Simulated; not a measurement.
# V2Ho4N4, r2SCAN +U: a self-consistent calculation at fixed positions

Program: an electronic-structure code (development build), plane waves with its own PAW datasets. The cell is a known structure type with other elements put in, at an estimated volume. It was generated, and needn't be a real material.

## Input

Lengths are in Å, energies in eV and positions fractional. Keys for the starting density, mixing and convergence are left out.

```yaml
crystal:
  lattice:
    - [3.57145806, 3.57145806, 0.0]
    - [5.35718709, 1.78572903, -6.09623253]
    - [1.78572903, 5.35718709, -6.09623253]
  atoms:
    - { symbol: V, position: [0.0, 0.0, 0.0], spin: 2.0 }
    - { symbol: V, position: [0.5, 0.5, 0.5], spin: 2.0 }
    - { symbol: Ho, position: [0.19362, 0.15319, 0.15319], spin: 4.0 }
    - { symbol: Ho, position: [0.69362, 0.65319, 0.65319], spin: 4.0 }
    - { symbol: Ho, position: [0.30638, 0.34681, 0.34681], spin: 4.0 }
    - { symbol: Ho, position: [0.80638, 0.84681, 0.84681], spin: 4.0 }
    - { symbol: "N", position: [0.28662, 0.85669, 0.85669] }
    - { symbol: "N", position: [0.78662, 0.35669, 0.35669] }
    - { symbol: "N", position: [0.21338, 0.64331, 0.64331] }
    - { symbol: "N", position: [0.71338, 0.14331, 0.14331] }
kpoints:
  mp_grid: { grid: [5, 4, 4], shift: [0.0, 0.5, 0.5] }
magnetization:
  spin_polarized: true
scf:
  occupations: { method: fermi_dirac }
hamiltonian:
  pseudopotentials: { kind: paw }
  xc: r2scan
  hubbard:
    projectors: atomic
    sites:
      - { species: Ho, l: f, u: 4.03, j: 0.9 }
      - { species: V, l: d, u: 4.47, j: 0.69 }
basis:
  ecutwfc: 500
```

## Result

- Free energy: -52712.7849 eV per cell, -5271.2785 eV per atom (its zero depends on the PAW datasets)
- Energy extrapolated to zero smearing: -52712.7387 eV per cell
- Valence electrons: 130
- k-points at the start of the run: 40 (the crystal's symmetry wasn't imposed)
- Spin: collinear
- Total spin moment of the cell: about 17.0 μB

Electrons near each atom are the smooth valence density's integral over a sphere (radii in Å: V 1.40, Ho 1.40, N 1.02). The spheres may overlap, only waves up to 11 Å⁻¹ are summed, and the values aren't ionic charges. The spin moments are the program's own, from other spheres that don't overlap.

| Atom | Electrons | Spin moment, μB |
|---|---|---|
| V 1 | 13.33 | 0.01 |
| V 2 | 13.33 | 0.01 |
| Ho 3 | 18.83 | 4.06 |
| Ho 4 | 18.83 | 4.06 |
| Ho 5 | 18.83 | 4.06 |
| Ho 6 | 18.83 | 4.06 |
| N 7 | 5.03 | -0.05 |
| N 8 | 5.03 | -0.05 |
| N 9 | 5.03 | -0.05 |
| N 10 | 5.03 | -0.05 |

Long-wave Fourier components of the smooth valence density, as its integral over the cell times exp(-iG·r), in electrons:

| h k l | d, Å | Re | Im |
|---|---|---|---|
| 0 1 1 | 6.096 | -6.64 | 0.00 |
| 1 2 1 | 3.427 | -5.69 | 0.00 |
| 1 0 1 | 3.427 | -5.69 | 0.00 |
| 1 1 0 | 3.427 | -5.69 | 0.00 |
| 1 1 2 | 3.427 | -5.69 | 0.00 |
| 0 2 2 | 3.048 | -36.7 | 0.00 |
| 1 0 -1 | 2.683 | 51.6 | 0.00 |
| 1 3 2 | 2.683 | 51.6 | 0.00 |
| 1 -1 0 | 2.683 | 51.6 | 0.00 |
| 1 2 3 | 2.683 | 51.6 | 0.00 |
| 0 1 -1 | 2.525 | 73.3 | 0.00 |
| 2 2 2 | 2.525 | 73.3 | 0.00 |
| 0 0 2 | 2.333 | -4.33 | 0.00 |
| 0 2 0 | 2.333 | -4.33 | 0.00 |

This state isn't known to be the ground state. An open f shell has many self-consistent states, and a run often ends in a higher one.
